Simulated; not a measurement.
# ReBa2O6Ca, r2SCAN0: a self-consistent calculation at fixed positions

Program: an electronic-structure code (development build), plane waves with its own PAW datasets. The cell matches entry 1529018 of the Crystallography Open Database, at 0.989 times its volume per atom.

## Input

Lengths are in Å, energies in eV and positions fractional. Keys for the starting density, mixing and convergence are left out.

```yaml
crystal:
  lattice:
    - [0.0, 5.874652, 0.0]
    - [5.874652, 0.0, 0.0]
    - [2.937326, 2.937326, -4.172267]
  atoms:
    - { symbol: Re, position: [0.0, 0.0, 0.0] }
    - { symbol: Ba, position: [0.75, 0.25, 0.5] }
    - { symbol: Ba, position: [0.25, 0.75, 0.5] }
    - { symbol: O, position: [0.257, 0.212, 0.0] }
    - { symbol: O, position: [0.212, 0.743, 0.0] }
    - { symbol: O, position: [0.743, 0.788, 0.0] }
    - { symbol: O, position: [0.788, 0.257, 0.0] }
    - { symbol: O, position: [0.231, 0.231, 0.538] }
    - { symbol: O, position: [0.769, 0.769, 0.462] }
    - { symbol: Ca, position: [0.5, 0.5, 0.0] }
kpoints:
  mp_grid: { grid: [2, 2, 3], shift: [0, 0, 0] }
magnetization:
  spin_polarized: false
scf:
  occupations: { method: fermi_dirac, width: 0.0874 }
hamiltonian:
  pseudopotentials: { kind: paw }
  xc: r2scan0
basis:
  ecutwfc: 500
```

## Result

The hybrid ran on the mesh above. Its free energy and density were then corrected to a 4×4×4 mesh, by adding the change that an r2SCAN run showed between the two meshes.

- Free energy: -28047.2945 eV per cell, -2804.7295 eV per atom (its zero depends on the PAW datasets)
- Valence electrons: 81
- k-points at the start of the run: 8
- Spin: not polarised

Electrons near each atom are the smooth valence density's integral over a sphere (radii in Å: Re 1.40, Ba 1.40, O 0.95, Ca 1.40). The spheres may overlap, only waves up to 11 Å⁻¹ are summed, and the values aren't ionic charges.

| Atom | Electrons |
|---|---|
| Re 1 | 14.36 |
| Ba 2 | 7.35 |
| Ba 3 | 7.35 |
| O 4 | 5.76 |
| O 5 | 5.76 |
| O 6 | 5.76 |
| O 7 | 5.76 |
| O 8 | 5.77 |
| O 9 | 5.77 |
| Ca 10 | 8.90 |

Long-wave Fourier components of the smooth valence density, as the integral over the cell of the density times exp(-iG·r), in electrons:

| h k l | d, Å | Re | Im |
|---|---|---|---|
| 0 1 0 | 4.804 | 7.01 | 0.00 |
| 0 1 1 | 4.804 | 7.01 | 0.00 |
| 1 0 0 | 4.804 | 7.01 | 0.00 |
| 1 0 1 | 4.804 | 7.01 | 0.00 |
| 0 0 1 | 4.172 | 17.5 | 0.00 |
| 1 1 1 | 4.154 | 16.9 | 0.00 |
| 1 -1 0 | 4.154 | 16.9 | 0.00 |
| 1 1 0 | 2.944 | 11.0 | 0.00 |
| 1 1 2 | 2.944 | 11.0 | 0.00 |
| 1 -1 1 | 2.944 | 11.0 | 0.00 |
| 1 -1 -1 | 2.944 | 11.0 | 0.00 |
| 0 2 1 | 2.937 | 11.9 | 0.00 |
| 2 0 1 | 2.937 | 11.9 | 0.00 |
| 0 1 2 | 2.514 | 0.36 | 0.00 |

This state isn't known to be the ground state.
